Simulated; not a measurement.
# CPt2, PBE with spin-orbit coupling: a self-consistent calculation at fixed positions

Program: an electronic-structure code (development build), plane waves with its own PAW datasets. The cell is a known structure type with other elements put in, then strained and with its atoms displaced. It was generated, and needn't be a real material.

## Input

Lengths are in Å, energies in eV and positions fractional. Keys for the starting density, mixing and convergence are left out.

```yaml
crystal:
  lattice:
    - [-0.012962, 2.423689, 2.379877]
    - [2.517397, -0.128146, 2.495061]
    - [2.406656, 2.428132, -0.017405]
  atoms:
    - { symbol: C, position: [0.004988, 0.98853, 0.99859] }
    - { symbol: Pt, position: [0.249329, 0.249112, 0.246235] }
    - { symbol: Pt, position: [0.747182, 0.768198, 0.746144] }
kpoints:
  mp_grid: { grid: [6, 6, 6], shift: [0.5, 0.0, 0.5] }
magnetization:
  noncollinear: true
  spin_orbit: true
scf:
  occupations: { method: fermi_dirac }
hamiltonian:
  pseudopotentials: { kind: paw_fr }
  xc: pbe
basis:
  ecutwfc: 420
```

## Result

- Free energy: -25359.6840 eV per cell, -8453.2280 eV per atom (its zero depends on the PAW datasets)
- Energy extrapolated to zero smearing: -25359.6584 eV per cell
- Valence electrons: 40
- k-points at the start of the run: 108
- Spin: spinor wavefunctions, with every site's spin moment under 0.01 μB

Electrons near each atom are the smooth valence density's integral over a sphere (radii in Å: C 1.06, Pt 1.40). The spheres may overlap, only waves up to 11 Å⁻¹ are summed, and the values aren't ionic charges.

| Atom | Electrons |
|---|---|
| C 1 | 4.27 |
| Pt 2 | 18.19 |
| Pt 3 | 18.23 |

Long-wave Fourier components of the smooth valence density, as its integral over the cell times exp(-iG·r), in electrons:

| h k l | d, Å | Re | Im |
|---|---|---|---|
| 0 1 0 | 2.986 | 3.54 | 0.07 |
| 0 0 1 | 2.814 | 2.10 | 0.02 |
| 1 0 0 | 2.806 | 1.96 | -0.06 |
| 1 1 1 | 2.788 | 1.00 | 0.12 |
| 1 0 1 | 2.485 | -15.9 | -0.66 |
| 0 1 1 | 2.465 | -15.7 | 0.68 |
| 1 1 0 | 2.442 | -15.5 | 0.83 |
| 1 -1 0 | 1.794 | 11.1 | 0.58 |
| 0 1 -1 | 1.789 | 11.1 | -0.75 |
| 1 2 1 | 1.769 | 10.8 | -0.63 |
| 1 1 2 | 1.709 | 10.0 | 0.09 |
| 1 0 -1 | 1.703 | 9.97 | -0.15 |
| 2 1 1 | 1.698 | 9.90 | -0.06 |
| 1 -1 1 | 1.544 | 0.00 | -0.10 |

This state isn't known to be the ground state.
